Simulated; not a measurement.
# Ir6Hf2, a composed functional: a self-consistent calculation at fixed positions

Program: an electronic-structure code (development build), plane waves with its own PAW datasets. The cell is strained, with displaced atoms. It was generated, and needn't be a real material.

## Input

Lengths are in Å, energies in eV and positions fractional. Keys for the starting density, mixing and convergence are left out.

```yaml
crystal:
  lattice:
    - [7.751014, 0.040315, 0.08051]
    - [0.020158, 3.919085, 0.041734]
    - [0.040255, 0.041734, 3.815027]
  atoms:
    - { symbol: Ir, position: [0.996328, 0.500579, 0.505945] }
    - { symbol: Ir, position: [0.502406, 0.499962, 0.481686] }
    - { symbol: Ir, position: [0.243003, 0.018243, 0.481225] }
    - { symbol: Ir, position: [0.75811, 0.998966, 0.514316] }
    - { symbol: Ir, position: [0.25208, 0.513081, 0.004531] }
    - { symbol: Ir, position: [0.758045, 0.524911, 0.992267] }
    - { symbol: Hf, position: [0.001249, 0.007037, 0.01297] }
    - { symbol: Hf, position: [0.505498, 0.996182, 0.004745] }
kpoints:
  mp_grid: { grid: [3, 5, 5], shift: [0.0, 0.5, 0.0] }
magnetization:
  spin_polarized: false
scf:
  occupations: { method: cold, width: 0.0197 }
  lower_state_search: "off"
hamiltonian:
  pseudopotentials: { kind: paw }
  xc: { exchange: b88, correlation: pbe }
basis:
  ecutwfc: 420
```

## Result

- Free energy: -103367.6361 eV per cell, -12920.9545 eV per atom (its zero depends on the PAW datasets)
- Energy extrapolated to zero smearing: -103367.6362 eV per cell
- Valence electrons: 154
- k-points at the start of the run: 38
- Spin: not polarised

Electrons near each atom are the smooth valence density's integral over a sphere (radii in Å: Ir 1.40, Hf 1.40). The spheres may overlap, only waves up to 11 Å⁻¹ are summed, and the values aren't ionic charges.

| Atom | Electrons |
|---|---|
| Ir 1 | 16.39 |
| Ir 2 | 16.28 |
| Ir 3 | 16.32 |
| Ir 4 | 16.38 |
| Ir 5 | 16.29 |
| Ir 6 | 16.38 |
| Hf 7 | 24.63 |
| Hf 8 | 24.49 |

Long-wave Fourier components of the smooth valence density, as its integral over the cell times exp(-iG·r), in electrons:

| h k l | d, Å | Re | Im |
|---|---|---|---|
| 1 0 0 | 7.749 | 2.08 | 1.21 |
| 0 1 0 | 3.918 | 16.0 | 1.24 |
| 2 0 0 | 3.875 | 16.0 | 0.21 |
| 0 0 1 | 3.814 | 15.9 | -3.28 |
| 1 1 0 | 3.511 | -1.55 | -0.98 |
| 1 -1 0 | 3.483 | 2.92 | 1.50 |
| 1 0 1 | 3.450 | -3.93 | 0.80 |
| 1 0 -1 | 3.394 | 2.43 | -0.73 |
| 2 1 0 | 2.769 | 14.3 | -4.07 |
| 0 1 1 | 2.763 | 14.6 | 1.25 |
| 2 0 1 | 2.747 | 14.2 | -2.98 |
| 2 -1 0 | 2.741 | 14.7 | -1.07 |
| 0 1 -1 | 2.704 | 14.9 | 4.28 |
| 2 0 -1 | 2.690 | 14.7 | 1.92 |

This state isn't known to be the ground state.
